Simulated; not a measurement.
# RhYO2, PBE with spin-orbit coupling: a self-consistent calculation at fixed positions

Program: an electronic-structure code (development build), plane waves with its own PAW datasets. The cell is a known structure type with other elements put in, at an estimated volume. It was generated, and needn't be a real material.

## Input

Lengths are in Å, energies in eV and positions fractional. Keys for the starting density, mixing and convergence are left out.

```yaml
crystal:
  lattice:
    - [3.340421, 0.0, 0.0]
    - [-1.67021, 2.892893, 0.0]
    - [-1.67021, 0.964298, 5.272412]
  atoms:
    - { symbol: Rh, position: [0.0, 0.0, 0.0], spin: 1, spin_axis: [0.82256, 0.31284, 0.47489] }
    - { symbol: "Y", position: [0.5, 0.5, 0.5] }
    - { symbol: O, position: [0.25, 0.75, 0.75] }
    - { symbol: O, position: [0.75, 0.25, 0.25] }
kpoints:
  mp_grid: { grid: [6, 6, 4], shift: [0.0, 0.0, 0.0] }
magnetization:
  noncollinear: true
  spin_orbit: true
scf:
  occupations: { method: fermi_dirac }
hamiltonian:
  pseudopotentials: { kind: paw_fr }
  xc: pbe
basis:
  ecutwfc: 420
```

## Result

- Free energy: -11390.4370 eV per cell, -2847.6092 eV per atom (its zero depends on the PAW datasets)
- Energy extrapolated to zero smearing: -11390.4329 eV per cell
- Valence electrons: 40
- k-points at the start of the run: 76
- Spin: spinor wavefunctions
- Total spin moment of the cell: about (1.6, 0.6, 0.9) μB

Electrons near each atom are the smooth valence density's integral over a sphere (radii in Å: Rh 1.40, Y 1.40, O 0.95). The spheres may overlap, only waves up to 11 Å⁻¹ are summed, and the values aren't ionic charges. The spin moments are the program's own, under a smooth weight round each atom that overlaps its neighbours', so an atom can show some of a neighbour's spin and they needn't add up to the total.

| Atom | Electrons | Spin moment (x, y, z), μB |
|---|---|---|
| Rh 1 | 16.00 | 1.16, 0.44, 0.67 |
| Y 2 | 9.08 | 0.03, 0.01, 0.02 |
| O 3 | 5.66 | 0.19, 0.07, 0.11 |
| O 4 | 5.66 | 0.19, 0.07, 0.11 |

Long-wave Fourier components of the smooth valence density, as its integral over the cell times exp(-iG·r), in electrons:

| h k l | d, Å | Re | Im |
|---|---|---|---|
| 0 0 1 | 5.272 | 6.21 | 0.00 |
| 0 1 0 | 2.846 | 5.33 | 0.00 |
| 1 0 0 | 2.846 | 5.33 | 0.00 |
| 1 -1 -1 | 2.846 | 5.33 | 0.00 |
| 0 1 1 | 2.717 | 6.17 | 0.00 |
| 1 0 -1 | 2.717 | 6.17 | 0.00 |
| 1 -1 0 | 2.717 | 6.17 | 0.00 |
| 0 0 2 | 2.636 | 5.88 | 0.00 |
| 0 1 -1 | 2.335 | 19.4 | 0.00 |
| 1 0 1 | 2.335 | 19.4 | 0.00 |
| 1 -1 -2 | 2.335 | 19.4 | 0.00 |
| 0 1 2 | 2.135 | 4.31 | 0.00 |
| 1 0 -2 | 2.135 | 4.31 | 0.00 |
| 1 -1 1 | 2.135 | 4.31 | 0.00 |

This state isn't known to be the ground state.
